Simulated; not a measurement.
# Pt4Sr2Cd8, r2SCAN: a self-consistent calculation at fixed positions

Program: an electronic-structure code (development build), plane waves with its own PAW datasets. The cell is a known structure type with other elements put in, at an estimated volume, with no exact symmetry. It was generated, and needn't be a real material.

## Input

Lengths are in Å, energies in eV and positions fractional. Keys for the starting density, mixing and convergence are left out.

```yaml
crystal:
  lattice:
    - [8.32156985, -0.07805765, 0.00699108]
    - [-0.07805765, 8.36534972, -0.03677359]
    - [0.00380448, -0.02001302, 4.4717575]
  atoms:
    - { symbol: Pt, position: [0.271347, 0.289674, 0.941721] }
    - { symbol: Pt, position: [0.239985, 0.773581, 0.476621] }
    - { symbol: Pt, position: [0.711615, 0.754779, 0.027171] }
    - { symbol: Pt, position: [0.783, 0.21441, 0.504911] }
    - { symbol: Sr, position: [0.01424, 0.996128, 0.046631] }
    - { symbol: Sr, position: [0.509371, 0.482772, 0.486468] }
    - { symbol: Cd, position: [0.848859, 0.374691, 0.014261] }
    - { symbol: Cd, position: [0.090301, 0.36074, 0.529635] }
    - { symbol: Cd, position: [0.144059, 0.583473, 0.97578] }
    - { symbol: Cd, position: [0.904873, 0.639735, 0.533446] }
    - { symbol: Cd, position: [0.350197, 0.110015, 0.518817] }
    - { symbol: Cd, position: [0.601251, 0.149376, 0.003023] }
    - { symbol: Cd, position: [0.666966, 0.931068, 0.570023] }
    - { symbol: Cd, position: [0.397261, 0.847994, 0.995982] }
kpoints:
  mp_grid: { grid: [2, 2, 4], shift: [0.5, 0.0, 0.5] }
magnetization:
  spin_polarized: false
scf:
  occupations: { method: gaussian, width: 0.087 }
  lower_state_search: "off"
hamiltonian:
  pseudopotentials: { kind: paw }
  xc: r2scan
basis:
  ecutwfc: 500
```

## Result

- Free energy: -123408.2145 eV per cell, -8814.8725 eV per atom (its zero depends on the PAW datasets)
- Energy extrapolated to zero smearing: -123408.2022 eV per cell
- Valence electrons: 252
- k-points at the start of the run: 8
- Spin: not polarised

Electrons near each atom are the smooth valence density's integral over a sphere (radii in Å: Pt 1.40, Sr 1.40, Cd 1.40). The spheres may overlap, only waves up to 11 Å⁻¹ are summed, and the values aren't ionic charges.

| Atom | Electrons |
|---|---|
| Pt 1 | 17.13 |
| Pt 2 | 16.99 |
| Pt 3 | 16.98 |
| Pt 4 | 17.13 |
| Sr 5 | 7.99 |
| Sr 6 | 7.98 |
| Cd 7 | 18.88 |
| Cd 8 | 18.96 |
| Cd 9 | 18.86 |
| Cd 10 | 18.75 |
| Cd 11 | 18.87 |
| Cd 12 | 18.87 |
| Cd 13 | 18.97 |
| Cd 14 | 18.88 |

Long-wave Fourier components of the smooth valence density, as its integral over the cell times exp(-iG·r), in electrons:

| h k l | d, Å | Re | Im |
|---|---|---|---|
| 0 1 0 | 8.364 | 2.55 | -7.79 |
| 1 0 0 | 8.320 | 1.60 | 1.01 |
| 1 -1 0 | 5.955 | -56.1 | 10.9 |
| 1 1 0 | 5.844 | -47.9 | 6.88 |
| 0 0 1 | 4.472 | 0.80 | 15.1 |
| 0 2 0 | 4.182 | -34.1 | 5.66 |
| 2 0 0 | 4.160 | -39.8 | 0.71 |
| 0 1 -1 | 3.958 | -11.8 | 2.87 |
| 1 0 1 | 3.941 | -9.16 | -0.04 |
| 1 0 -1 | 3.936 | -15.9 | 0.09 |
| 0 1 1 | 3.929 | -2.52 | 2.49 |
| 1 -2 0 | 3.765 | -0.72 | -1.41 |
| 2 -1 0 | 3.753 | -11.7 | 1.47 |
| 1 2 0 | 3.709 | 6.23 | 1.20 |

This state isn't known to be the ground state.
